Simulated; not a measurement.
# N2Fe2, r2SCAN: a self-consistent calculation at fixed positions

Program: an electronic-structure code (development build), plane waves with its own PAW datasets. The cell is strained, with displaced atoms. It was generated, and needn't be a real material.

## Input

Lengths are in Å, energies in eV and positions fractional. Keys for the starting density, mixing and convergence are left out.

```yaml
crystal:
  lattice:
    - [1.369989, 2.414166, 0.030353]
    - [-1.430316, 2.448995, -0.017872]
    - [0.077455, 0.011573, 4.58673]
  atoms:
    - { symbol: "N", position: [0.351782, 0.331032, 0.271272], spin: 0.0 }
    - { symbol: "N", position: [0.666512, 0.71135, 0.784065], spin: 0.0 }
    - { symbol: Fe, position: [0.02918, 0.026137, 0.027232], spin: 4.0 }
    - { symbol: Fe, position: [0.923821, 0.003179, 0.510902], spin: -4.0 }
kpoints:
  mp_grid: { grid: [7, 7, 4], shift: [0.5, 0.0, 0.5] }
magnetization:
  spin_polarized: true
scf:
  occupations: { method: fermi_dirac }
hamiltonian:
  pseudopotentials: { kind: paw }
  xc: r2scan
basis:
  ecutwfc: 500
```

## Result

- Free energy: -9740.5529 eV per cell, -2435.1382 eV per atom (its zero depends on the PAW datasets)
- Energy extrapolated to zero smearing: -9740.5233 eV per cell
- Valence electrons: 42
- k-points at the start of the run: 98
- Spin: collinear
- Total spin moment of the cell: about -0.1 μB

Electrons near each atom are the smooth valence density's integral over a sphere (radii in Å: N 1.02, Fe 1.40). The spheres may overlap, only waves up to 11 Å⁻¹ are summed, and the values aren't ionic charges. The spin moments are the program's own, from other spheres that don't overlap.

| Atom | Electrons | Spin moment, μB |
|---|---|---|
| N 1 | 5.21 | 0.00 |
| N 2 | 5.12 | -0.03 |
| Fe 3 | 17.22 | 1.75 |
| Fe 4 | 17.16 | -1.80 |

Long-wave Fourier components of the smooth valence density, as the integral over the cell of the density times exp(-iG·r), in electrons:

| h k l | d, Å | Re | Im |
|---|---|---|---|
| 0 0 1 | 4.585 | 0.17 | -1.44 |
| 0 1 0 | 2.452 | 17.8 | -1.57 |
| 1 1 0 | 2.431 | 15.1 | 1.64 |
| 1 0 0 | 2.400 | 15.4 | 2.92 |
| 0 0 2 | 2.292 | 13.5 | -2.71 |
| 0 1 -1 | 2.187 | 4.38 | -0.20 |
| 1 0 1 | 2.155 | -3.73 | -5.84 |
| 1 1 1 | 2.153 | 2.97 | -9.29 |
| 1 1 -1 | 2.143 | -2.82 | -6.05 |
| 0 1 1 | 2.138 | -4.64 | -0.85 |
| 1 0 -1 | 2.099 | 4.93 | -4.30 |
| 0 1 -2 | 1.698 | 15.2 | 2.35 |
| 1 0 2 | 1.685 | 13.8 | -1.72 |
| 1 1 2 | 1.673 | 13.4 | -3.10 |

This state isn't known to be the ground state.
